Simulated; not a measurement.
# Ga4Au4Ca4, PBE: a self-consistent calculation at fixed positions

Program: an electronic-structure code (development build), plane waves with its own PAW datasets. The cell is disordered. It was generated, and needn't be a real material.

## Input

Lengths are in Å, energies in eV and positions fractional. Keys for the starting density, mixing and convergence are left out.

```yaml
crystal:
  lattice:
    - [6.965729, 0.644788, 1.105276]
    - [0.71819, 6.478886, 1.156836]
    - [0.407637, 0.125726, 6.16747]
  atoms:
    - { symbol: Ga, position: [0.952172, 0.598192, 0.490135] }
    - { symbol: Ga, position: [0.851239, 0.613548, 0.114979] }
    - { symbol: Ga, position: [0.398048, 0.110599, 0.806664] }
    - { symbol: Ga, position: [0.992899, 0.209177, 0.329163] }
    - { symbol: Au, position: [0.404121, 0.805212, 0.589721] }
    - { symbol: Au, position: [0.039017, 0.336175, 0.851557] }
    - { symbol: Au, position: [0.289579, 0.389109, 0.104756] }
    - { symbol: Au, position: [0.643894, 0.483691, 0.880197] }
    - { symbol: Ca, position: [0.58254, 0.393186, 0.449116] }
    - { symbol: Ca, position: [0.97598, 0.935051, 0.756326] }
    - { symbol: Ca, position: [0.61609, 0.023476, 0.168147] }
    - { symbol: Ca, position: [0.231918, 0.82878, 0.183748] }
kpoints:
  mp_grid: { grid: [3, 3, 3], shift: [0.0, 0.5, 0.5] }
magnetization:
  spin_polarized: false
scf:
  occupations: { method: fermi_dirac }
  lower_state_search: "off"
hamiltonian:
  pseudopotentials: { kind: paw }
  xc: pbe
basis:
  ecutwfc: 420
```

## Result

- Free energy: -74999.9441 eV per cell, -6249.9953 eV per atom (its zero depends on the PAW datasets)
- Energy extrapolated to zero smearing: -74999.8580 eV per cell
- Valence electrons: 168
- k-points at the start of the run: 14
- Spin: not polarised

Electrons near each atom are the smooth valence density's integral over a sphere (radii in Å: Ga 1.40, Au 1.40, Ca 1.40). The spheres may overlap, only waves up to 11 Å⁻¹ are summed, and the values aren't ionic charges.

| Atom | Electrons |
|---|---|
| Ga 1 | 11.96 |
| Ga 2 | 12.17 |
| Ga 3 | 12.07 |
| Ga 4 | 12.01 |
| Au 5 | 17.86 |
| Au 6 | 17.95 |
| Au 7 | 17.93 |
| Au 8 | 17.85 |
| Ca 9 | 8.54 |
| Ca 10 | 8.51 |
| Ca 11 | 8.52 |
| Ca 12 | 8.53 |

Long-wave Fourier components of the smooth valence density, as its integral over the cell times exp(-iG·r), in electrons:

| h k l | d, Å | Re | Im |
|---|---|---|---|
| 1 0 0 | 6.784 | 4.06 | -7.83 |
| 0 1 0 | 6.371 | -25.8 | -11.3 |
| 0 0 1 | 5.950 | 16.6 | 6.64 |
| 1 1 0 | 5.148 | -16.1 | -24.6 |
| 1 0 1 | 4.953 | 0.27 | -9.29 |
| 0 1 1 | 4.743 | -13.6 | -17.2 |
| 1 1 1 | 4.548 | 3.80 | 10.9 |
| 1 -1 0 | 4.264 | -4.49 | -8.74 |
| 1 0 -1 | 4.110 | -1.07 | 7.57 |
| 0 1 -1 | 4.039 | -14.6 | -23.1 |
| 1 -1 1 | 3.482 | 26.4 | -2.97 |
| 1 1 -1 | 3.458 | -31.1 | 7.66 |
| 1 -1 -1 | 3.450 | 10.5 | -2.65 |
| 2 0 0 | 3.392 | 22.8 | 13.5 |

This state isn't known to be the ground state.
